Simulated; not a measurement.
# Se4Gd2, PBE: a self-consistent calculation at fixed positions

Program: an electronic-structure code (development build), plane waves with its own PAW datasets. The cell is a known structure type with other elements put in, then strained and with its atoms displaced. It was generated, and needn't be a real material.

## Input

Lengths are in Å, energies in eV and positions fractional. Keys for the starting density, mixing and convergence are left out.

```yaml
crystal:
  lattice:
    - [4.143396, 0.001075, -0.044144]
    - [0.001075, 4.110727, 0.044159]
    - [-0.090065, 0.090095, 8.527628]
  atoms:
    - { symbol: Se, position: [0.054832, 0.027465, 0.976702] }
    - { symbol: Se, position: [0.514661, 0.513206, 0.990821] }
    - { symbol: Se, position: [0.544603, 0.018928, 0.653577] }
    - { symbol: Se, position: [0.008661, 0.600711, 0.361901] }
    - { symbol: Gd, position: [0.477587, 0.035259, 0.263129] }
    - { symbol: Gd, position: [0.051192, 0.480415, 0.748893] }
kpoints:
  mp_grid: { grid: [4, 5, 2], shift: [0.0, 0.0, 0.0] }
magnetization:
  spin_polarized: false
scf:
  occupations: { method: fermi_dirac }
  lower_state_search: "off"
hamiltonian:
  pseudopotentials: { kind: paw }
  xc: pbe
basis:
  ecutwfc: 420
```

## Result

- Free energy: -40535.0729 eV per cell, -6755.8455 eV per atom (its zero depends on the PAW datasets)
- Energy extrapolated to zero smearing: -40534.2666 eV per cell
- Valence electrons: 100
- k-points at the start of the run: 22
- Spin: not polarised

Electrons near each atom are the smooth valence density's integral over a sphere (radii in Å: Se 1.40, Gd 1.40). The spheres may overlap, only waves up to 11 Å⁻¹ are summed, and the values aren't ionic charges.

| Atom | Electrons |
|---|---|
| Se 1 | 15.00 |
| Se 2 | 14.96 |
| Se 3 | 14.99 |
| Se 4 | 15.02 |
| Gd 5 | 15.78 |
| Gd 6 | 15.89 |

Long-wave Fourier components of the smooth valence density, as its integral over the cell times exp(-iG·r), in electrons:

| h k l | d, Å | Re | Im |
|---|---|---|---|
| 0 0 1 | 8.525 | 10.1 | 4.05 |
| 0 0 2 | 4.262 | -7.88 | 7.92 |
| 1 0 0 | 4.143 | -0.70 | -6.29 |
| 0 1 0 | 4.110 | 1.99 | 0.50 |
| 1 0 -1 | 3.757 | -0.42 | -10.0 |
| 0 1 1 | 3.733 | 4.18 | -10.2 |
| 1 0 1 | 3.695 | -1.65 | 1.24 |
| 0 1 -1 | 3.672 | -7.59 | 0.62 |
| 1 0 -2 | 3.003 | -3.34 | -19.2 |
| 0 1 2 | 2.991 | -9.36 | -13.1 |
| 1 0 2 | 2.940 | 5.73 | 21.5 |
| 0 1 -2 | 2.928 | 4.18 | 17.0 |
| 1 1 0 | 2.919 | -18.6 | 6.64 |
| 1 -1 0 | 2.917 | -17.1 | -5.29 |

This state isn't known to be the ground state.
